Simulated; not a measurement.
# O5Nd2Al2, PBE: a self-consistent calculation at fixed positions

Program: an electronic-structure code (development build), plane waves with its own PAW datasets. The cell is a crystal's, with a point defect. It was generated, and needn't be a real material.

## Input

Lengths are in Å, energies in eV and positions fractional. Keys for the starting density, mixing and convergence are left out.

```yaml
crystal:
  lattice:
    - [2.708043, 1.58291, 4.388211]
    - [-2.691943, 1.581213, 4.378893]
    - [0.006581, -3.105046, 4.362537]
  atoms:
    - { symbol: O, position: [0.806414, 0.692575, 0.278585] }
    - { symbol: O, position: [0.242171, 0.786906, 0.707963] }
    - { symbol: O, position: [0.732967, 0.226702, 0.838183] }
    - { symbol: O, position: [0.172435, 0.292469, 0.738243] }
    - { symbol: O, position: [0.741064, 0.218285, 0.315641] }
    - { symbol: Nd, position: [0.248219, 0.25966, 0.229344] }
    - { symbol: Nd, position: [0.736536, 0.7225, 0.765847] }
    - { symbol: Al, position: [0.033855, 0.971955, 0.999557] }
    - { symbol: Al, position: [0.525067, 0.475433, 0.477975] }
kpoints:
  mp_grid: { grid: [4, 4, 4], shift: [0.5, 0.0, 0.5] }
magnetization:
  spin_polarized: false
scf:
  occupations: { method: fermi_dirac }
  lower_state_search: "off"
hamiltonian:
  pseudopotentials: { kind: paw }
  xc: pbe
total_charge: 1
basis:
  ecutwfc: 420
```

## Result

- Free energy: -18595.4249 eV per cell, -2066.1583 eV per atom (its zero depends on the PAW datasets)
- Energy extrapolated to zero smearing: -18594.8609 eV per cell
- Valence electrons: 63
- k-points at the start of the run: 32
- Spin: not polarised

Electrons near each atom are the smooth valence density's integral over a sphere (radii in Å: O 0.95, Nd 1.40, Al 1.40). The spheres may overlap, only waves up to 11 Å⁻¹ are summed, and the values aren't ionic charges.

| Atom | Electrons |
|---|---|
| O 1 | 5.71 |
| O 2 | 5.69 |
| O 3 | 5.72 |
| O 4 | 5.71 |
| O 5 | 5.79 |
| Nd 6 | 11.39 |
| Nd 7 | 11.38 |
| Al 8 | 3.63 |
| Al 9 | 3.56 |

Long-wave Fourier components of the smooth valence density, as its integral over the cell times exp(-iG·r), in electrons:

| h k l | d, Å | Re | Im |
|---|---|---|---|
| 1 0 0 | 4.419 | 3.03 | 5.51 |
| 0 1 0 | 4.409 | -2.41 | -5.60 |
| 0 0 1 | 4.402 | 0.14 | 4.73 |
| 1 1 1 | 4.376 | 3.54 | 5.17 |
| 1 1 0 | 3.831 | -9.67 | -1.29 |
| 1 0 1 | 3.807 | -1.10 | 0.85 |
| 0 1 1 | 3.797 | -10.2 | -1.84 |
| 1 0 -1 | 2.705 | -0.82 | 0.74 |
| 0 1 -1 | 2.704 | 7.87 | -2.56 |
| 1 -1 0 | 2.700 | 5.45 | -0.57 |
| 2 1 1 | 2.697 | 9.15 | 1.93 |
| 1 2 1 | 2.689 | -1.01 | 1.02 |
| 1 1 2 | 2.677 | 9.10 | 5.67 |
| 2 1 0 | 2.311 | -4.91 | 2.87 |

This state isn't known to be the ground state.
